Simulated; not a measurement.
# Ge3Pr3, a composed functional: a self-consistent calculation at fixed positions

Program: an electronic-structure code (development build), plane waves with its own PAW datasets. The cell is a known structure type with other elements put in, then strained and with its atoms displaced. It was generated, and needn't be a real material.

## Input

Lengths are in Å, energies in eV and positions fractional. Keys for the starting density, mixing and convergence are left out.

```yaml
crystal:
  lattice:
    - [2.837499, 4.963273, 0.031562]
    - [-2.952193, 5.029492, 0.029948]
    - [0.001336, 0.029392, 4.756451]
  atoms:
    - { symbol: Ge, position: [0.47835, 0.510474, 0.946428] }
    - { symbol: Ge, position: [0.490465, 0.027014, 0.00269] }
    - { symbol: Ge, position: [0.970231, 0.514805, 0.00095] }
    - { symbol: Pr, position: [0.957875, 0.027921, 0.967303] }
    - { symbol: Pr, position: [0.35186, 0.327324, 0.504922] }
    - { symbol: Pr, position: [0.657444, 0.667415, 0.497984] }
kpoints:
  mp_grid: { grid: [4, 4, 4], shift: [0.5, 0.0, 0.5] }
magnetization:
  spin_polarized: false
scf:
  occupations: { method: fermi_dirac }
  lower_state_search: "off"
hamiltonian:
  pseudopotentials: { kind: paw }
  xc:
    exchange: { pbe: { weight: 1.0, kappa: 0.791, mu: 0.1394 } }
    correlation: pbesol
basis:
  ecutwfc: 420
```

## Result

- Free energy: -33363.5712 eV per cell, -5560.5952 eV per atom (its zero depends on the PAW datasets)
- Energy extrapolated to zero smearing: -33363.0622 eV per cell
- Valence electrons: 81
- k-points at the start of the run: 32
- Spin: not polarised

Electrons near each atom are the smooth valence density's integral over a sphere (radii in Å: Ge 1.40, Pr 1.40). The spheres may overlap, only waves up to 11 Å⁻¹ are summed, and the values aren't ionic charges.

| Atom | Electrons |
|---|---|
| Ge 1 | 13.27 |
| Ge 2 | 13.22 |
| Ge 3 | 13.14 |
| Pr 4 | 10.55 |
| Pr 5 | 10.67 |
| Pr 6 | 10.63 |

Long-wave Fourier components of the smooth valence density, as the integral over the cell of the density times exp(-iG·r), in electrons:

| h k l | d, Å | Re | Im |
|---|---|---|---|
| 0 1 0 | 5.059 | -12.0 | -1.93 |
| 1 1 0 | 4.995 | -10.9 | 1.99 |
| 1 0 0 | 4.960 | -13.8 | 2.65 |
| 0 0 1 | 4.756 | 25.7 | 5.69 |
| 0 1 1 | 3.475 | 3.35 | -3.53 |
| 1 1 1 | 3.466 | 0.92 | 6.43 |
| 0 1 -1 | 3.456 | 2.77 | 1.11 |
| 1 0 1 | 3.444 | 4.44 | -0.62 |
| 1 1 -1 | 3.424 | 2.06 | -3.63 |
| 1 0 -1 | 3.421 | 3.65 | 3.61 |
| 1 2 0 | 2.916 | 6.62 | 2.22 |
| 1 -1 0 | 2.894 | 6.02 | -1.16 |
| 2 1 0 | 2.858 | 6.02 | -3.72 |
| 0 2 0 | 2.530 | 24.8 | -7.24 |

This state isn't known to be the ground state. Spin polarisation was switched off, and a magnetic state may lie much lower.
